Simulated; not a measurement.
# Si4Sc4Ir4, PBE: a self-consistent calculation at fixed positions

Program: an electronic-structure code (development build), plane waves with its own PAW datasets. The cell is a known structure type with other elements put in, at an estimated volume. It was generated, and needn't be a real material.

## Input

Lengths are in Å, energies in eV and positions fractional. Keys for the starting density, mixing and convergence are left out.

```yaml
crystal:
  lattice:
    - [6.670193, 0.0, 0.0]
    - [0.0, 3.947175, 0.0]
    - [0.0, 0.0, 7.569198]
  atoms:
    - { symbol: Si, position: [0.7296, 0.25, 0.3745] }
    - { symbol: Si, position: [0.7704, 0.75, 0.8745] }
    - { symbol: Si, position: [0.2296, 0.25, 0.1255] }
    - { symbol: Si, position: [0.2704, 0.75, 0.6255] }
    - { symbol: Sc, position: [0.976, 0.25, 0.6723] }
    - { symbol: Sc, position: [0.524, 0.75, 0.1723] }
    - { symbol: Sc, position: [0.476, 0.25, 0.8277] }
    - { symbol: Sc, position: [0.024, 0.75, 0.3277] }
    - { symbol: Ir, position: [0.35432, 0.25, 0.43691] }
    - { symbol: Ir, position: [0.14568, 0.75, 0.93691] }
    - { symbol: Ir, position: [0.85432, 0.25, 0.06309] }
    - { symbol: Ir, position: [0.64568, 0.75, 0.56309] }
kpoints:
  mp_grid: { grid: [3, 5, 3], shift: [0.5, 0.0, 0.5] }
magnetization:
  spin_polarized: false
scf:
  occupations: { method: fermi_dirac, width: 0.0197 }
  lower_state_search: "off"
hamiltonian:
  pseudopotentials: { kind: paw }
  xc: pbe
basis:
  ecutwfc: 420
```

## Result

- Free energy: -58840.6370 eV per cell, -4903.3864 eV per atom (its zero depends on the PAW datasets)
- Energy extrapolated to zero smearing: -58840.6315 eV per cell
- Valence electrons: 128
- k-points at the start of the run: 12
- Spin: not polarised

Electrons near each atom are the smooth valence density's integral over a sphere (radii in Å: Si 1.40, Sc 1.40, Ir 1.40). The spheres may overlap, only waves up to 11 Å⁻¹ are summed, and the values aren't ionic charges.

| Atom | Electrons |
|---|---|
| Si 1 | 3.75 |
| Si 2 | 3.75 |
| Si 3 | 3.75 |
| Si 4 | 3.75 |
| Sc 5 | 9.60 |
| Sc 6 | 9.60 |
| Sc 7 | 9.60 |
| Sc 8 | 9.60 |
| Ir 9 | 16.07 |
| Ir 10 | 16.07 |
| Ir 11 | 16.07 |
| Ir 12 | 16.07 |

Long-wave Fourier components of the smooth valence density, as its integral over the cell times exp(-iG·r), in electrons:

| h k l | d, Å | Re | Im |
|---|---|---|---|
| 1 0 1 | 5.004 | 16.0 | 0.00 |
| 1 0 -1 | 5.004 | 16.0 | 0.00 |
| 0 0 2 | 3.785 | 16.9 | 0.00 |
| 0 1 1 | 3.500 | 3.08 | 0.00 |
| 0 1 -1 | 3.500 | -3.08 | 0.00 |
| 2 0 0 | 3.335 | 9.31 | 0.00 |
| 1 0 2 | 3.292 | 22.6 | 0.00 |
| 1 0 -2 | 3.292 | -22.6 | 0.00 |
| 1 1 1 | 3.099 | 24.9 | 0.00 |
| 1 1 -1 | 3.099 | 24.9 | 0.00 |
| 1 -1 1 | 3.099 | -24.9 | 0.00 |
| 1 -1 -1 | 3.099 | -24.9 | 0.00 |
| 2 0 1 | 3.052 | 7.59 | 0.00 |
| 2 0 -1 | 3.052 | -7.59 | 0.00 |

This state isn't known to be the ground state.
